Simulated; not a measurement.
# Al4Au2N4, r2SCAN: a self-consistent calculation at fixed positions

Program: an electronic-structure code (development build), plane waves with its own PAW datasets. The cell is a known structure type with other elements put in, at an estimated volume. It was generated, and needn't be a real material.

## Input

Lengths are in Å, energies in eV and positions fractional. Keys for the starting density, mixing and convergence are left out.

```yaml
crystal:
  lattice:
    - [-2.807237, 2.807237, 3.771028]
    - [2.807237, -2.807237, 3.771028]
    - [2.807237, 2.807237, -3.771028]
  atoms:
    - { symbol: Al, position: [0.872, 0.372, 0.244] }
    - { symbol: Al, position: [0.372, 0.128, 0.5] }
    - { symbol: Al, position: [0.128, 0.628, 0.756] }
    - { symbol: Al, position: [0.628, 0.872, 0.5] }
    - { symbol: Au, position: [0.25, 0.25, 0.0] }
    - { symbol: Au, position: [0.75, 0.75, 0.0] }
    - { symbol: "N", position: [0.333, 0.833, 0.166] }
    - { symbol: "N", position: [0.833, 0.667, 0.5] }
    - { symbol: "N", position: [0.667, 0.167, 0.834] }
    - { symbol: "N", position: [0.167, 0.333, 0.5] }
kpoints:
  mp_grid: { grid: [4, 4, 5], shift: [0.5, 0.5, 0.0] }
magnetization:
  spin_polarized: false
scf:
  occupations: { method: fermi_dirac, width: 0.0192 }
  lower_state_search: "off"
hamiltonian:
  pseudopotentials: { kind: paw }
  xc: r2scan
basis:
  ecutwfc: 500
```

## Result

- Free energy: -30024.1529 eV per cell, -3002.4153 eV per atom (its zero depends on the PAW datasets)
- Energy extrapolated to zero smearing: -30024.1507 eV per cell
- Valence electrons: 70
- k-points at the start of the run: 26
- Spin: not polarised

Electrons near each atom are the smooth valence density's integral over a sphere (radii in Å: Al 1.40, Au 1.40, N 1.02). The spheres may overlap, only waves up to 11 Å⁻¹ are summed, and the values aren't ionic charges.

| Atom | Electrons |
|---|---|
| Al 1 | 5.07 |
| Al 2 | 5.07 |
| Al 3 | 5.07 |
| Al 4 | 5.07 |
| Au 5 | 17.88 |
| Au 6 | 17.88 |
| N 7 | 5.41 |
| N 8 | 5.40 |
| N 9 | 5.41 |
| N 10 | 5.40 |

Long-wave Fourier components of the smooth valence density, as its integral over the cell times exp(-iG·r), in electrons:

| h k l | d, Å | Re | Im |
|---|---|---|---|
| 0 0 1 | 3.970 | 22.4 | 0.00 |
| 1 -1 0 | 3.970 | 22.4 | 0.00 |
| 1 1 -1 | 3.771 | -7.21 | 0.00 |
| 1 -1 1 | 2.807 | 15.3 | 0.00 |
| 1 -1 -1 | 2.807 | 15.3 | 0.00 |
| 0 2 -1 | 2.734 | -25.7 | 0.00 |
| 1 1 0 | 2.734 | -25.7 | 0.00 |
| 1 1 -2 | 2.734 | -25.7 | 0.00 |
| 2 0 -1 | 2.734 | -25.7 | 0.00 |
| 0 1 1 | 2.382 | 8.50 | 0.00 |
| 0 1 -2 | 2.382 | -8.50 | 0.00 |
| 1 0 1 | 2.382 | -8.50 | 0.00 |
| 1 0 -2 | 2.382 | 8.50 | 0.00 |
| 1 -2 0 | 2.382 | -8.50 | 0.00 |

This state isn't known to be the ground state.
